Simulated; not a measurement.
# Eu2Rb2O4, a composed functional: a self-consistent calculation at fixed positions

Program: an electronic-structure code (development build), plane waves with its own PAW datasets. The cell is a slab in vacuum. It was generated, and needn't be a real material.

## Input

Lengths are in Å, energies in eV and positions fractional. Keys for the starting density, mixing and convergence are left out.

```yaml
crystal:
  lattice:
    - [3.690455, 0.0, 0.0]
    - [-1.780669, 3.244364, 0.0]
    - [0.0, 0.0, 28.02298409]
  atoms:
    - { symbol: Eu, position: [0.37488, 0.612349, 0.3494607] }
    - { symbol: Eu, position: [0.136173, 0.980892, 0.58006158] }
    - { symbol: Rb, position: [0.81293, 0.316785, 0.45548007] }
    - { symbol: Rb, position: [0.57553, 0.782745, 0.69667756] }
    - { symbol: O, position: [0.186046, 0.053992, 0.39170521] }
    - { symbol: O, position: [0.837051, 0.33021, 0.61864103] }
    - { symbol: O, position: [0.73231, 0.316494, 0.30332244] }
    - { symbol: O, position: [0.537111, 0.755327, 0.54948201] }
kpoints:
  mp_grid: { grid: [6, 6, 1], shift: [0.5, 0.0, 0.0] }
magnetization:
  spin_polarized: false
scf:
  occupations: { method: cold, width: 0.0155 }
  lower_state_search: "off"
hamiltonian:
  pseudopotentials: { kind: paw }
  xc: { exchange: rpw86, correlation: pbe }
efield:
  axis: 3
  dipole_correction: true
basis:
  ecutwfc: 420
```

## Result

- Free energy: -26552.8403 eV per cell, -3319.1050 eV per atom (its zero depends on the PAW datasets)
- Energy extrapolated to zero smearing: -26552.8407 eV per cell
- Valence electrons: 76
- k-points at the start of the run: 18
- Spin: not polarised

Electrons near each atom are the smooth valence density's integral over a sphere (radii in Å: Eu 1.40, Rb 1.40, O 0.95). The spheres may overlap, only waves up to 11 Å⁻¹ are summed, and the values aren't ionic charges.

| Atom | Electrons |
|---|---|
| Eu 1 | 14.72 |
| Eu 2 | 14.90 |
| Rb 3 | 7.50 |
| Rb 4 | 7.47 |
| O 5 | 5.65 |
| O 6 | 5.61 |
| O 7 | 5.45 |
| O 8 | 5.67 |

Long-wave Fourier components of the smooth valence density, as its integral over the cell times exp(-iG·r), in electrons:

| h k l | d, Å | Re | Im |
|---|---|---|---|
| 0 0 1 | 28.023 | -52.8 | -3.16 |
| 0 0 2 | 14.011 | 6.01 | 0.95 |
| 0 0 3 | 9.341 | 23.2 | 8.12 |
| 0 0 4 | 7.006 | -21.1 | -18.0 |
| 0 0 5 | 5.605 | 7.72 | 19.0 |
| 0 0 6 | 4.670 | -4.18 | -7.80 |
| 0 0 7 | 4.003 | 9.73 | -8.13 |
| 0 0 8 | 3.503 | -11.5 | 17.5 |
| 0 1 0 | 3.244 | 1.89 | 2.72 |
| 1 0 0 | 3.235 | -3.59 | -3.09 |
| 0 1 1 | 3.223 | -8.45 | 8.76 |
| 0 1 -1 | 3.223 | 0.10 | -11.1 |
| 1 0 1 | 3.214 | -5.07 | 8.34 |
| 1 0 -1 | 3.214 | 3.71 | -0.30 |

This state isn't known to be the ground state.
